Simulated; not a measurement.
# Hg2Cl8PdRb2, revPBE: a self-consistent calculation at fixed positions

Program: an electronic-structure code (development build), plane waves with its own PAW datasets. The cell is a slab in vacuum. It was generated, and needn't be a real material.

## Input

Lengths are in Å, energies in eV and positions fractional. Keys for the starting density, mixing and convergence are left out.

```yaml
crystal:
  lattice:
    - [9.826167, 0.0, 0.0]
    - [2.109509, 6.441657, 0.0]
    - [0.0, 0.0, 21.25373371]
  atoms:
    - { symbol: Hg, position: [0.631059, 0.321616, 0.46933408] }
    - { symbol: Hg, position: [0.403963, 0.941108, 0.39992973] }
    - { symbol: Cl, position: [0.713663, 0.976518, 0.4252791] }
    - { symbol: Cl, position: [0.335623, 0.217689, 0.45710864] }
    - { symbol: Cl, position: [0.932987, 0.176021, 0.52358804] }
    - { symbol: Cl, position: [0.15065, 0.796695, 0.44888962] }
    - { symbol: Cl, position: [0.222096, 0.508884, 0.58945965] }
    - { symbol: Cl, position: [0.880603, 0.417171, 0.40816426] }
    - { symbol: Pd, position: [0.016432, 0.09922, 0.43035068] }
    - { symbol: Rb, position: [0.929188, 0.682, 0.5274363] }
    - { symbol: Rb, position: [0.255415, 0.081587, 0.60007027] }
    - { symbol: Cl, position: [0.533416, 0.633264, 0.51492713] }
    - { symbol: Cl, position: [0.596267, 0.068698, 0.59397693] }
kpoints:
  mp_grid: { grid: [2, 3, 1], shift: [0.5, 0.5, 0.0] }
magnetization:
  spin_polarized: false
scf:
  occupations: { method: fermi_dirac }
  lower_state_search: "off"
hamiltonian:
  pseudopotentials: { kind: paw }
  xc: revpbe
efield:
  axis: 3
  dipole_correction: true
  amplitude: 0.077
basis:
  ecutwfc: 420
```

## Result

- Free energy: -49836.2204 eV per cell, -3833.5554 eV per atom (its zero depends on the PAW datasets)
- Energy extrapolated to zero smearing: -49836.1149 eV per cell
- Valence electrons: 132
- k-points at the start of the run: 3
- Spin: not polarised

Electrons near each atom are the smooth valence density's integral over a sphere (radii in Å: Hg 1.40, Cl 1.28, Pd 1.40, Rb 1.40). The spheres may overlap, only waves up to 11 Å⁻¹ are summed, and the values aren't ionic charges.

| Atom | Electrons |
|---|---|
| Hg 1 | 18.57 |
| Hg 2 | 18.58 |
| Cl 3 | 6.19 |
| Cl 4 | 6.32 |
| Cl 5 | 6.32 |
| Cl 6 | 6.38 |
| Cl 7 | 6.18 |
| Cl 8 | 6.30 |
| Pd 9 | 17.68 |
| Rb 10 | 7.48 |
| Rb 11 | 7.47 |
| Cl 12 | 6.24 |
| Cl 13 | 6.10 |

Long-wave Fourier components of the smooth valence density, as its integral over the cell times exp(-iG·r), in electrons:

| h k l | d, Å | Re | Im |
|---|---|---|---|
| 0 0 1 | 21.254 | -118 | -17.9 |
| 0 0 2 | 10.627 | 81.0 | 31.3 |
| 1 0 0 | 9.338 | -5.34 | -1.86 |
| 1 0 1 | 8.549 | 6.48 | 0.01 |
| 1 0 -1 | 8.549 | 1.04 | -1.74 |
| 0 0 3 | 7.085 | -35.4 | -37.0 |
| 1 0 2 | 7.015 | -4.39 | 6.44 |
| 1 0 -2 | 7.015 | 4.30 | 8.89 |
| 0 1 0 | 6.442 | 26.8 | -21.3 |
| 1 1 0 | 6.297 | 9.41 | -15.1 |
| 0 1 1 | 6.165 | -23.0 | 8.43 |
| 0 1 -1 | 6.165 | -19.6 | 31.2 |
| 1 1 1 | 6.038 | -25.5 | 6.96 |
| 1 1 -1 | 6.038 | 2.21 | 16.9 |

This state isn't known to be the ground state.
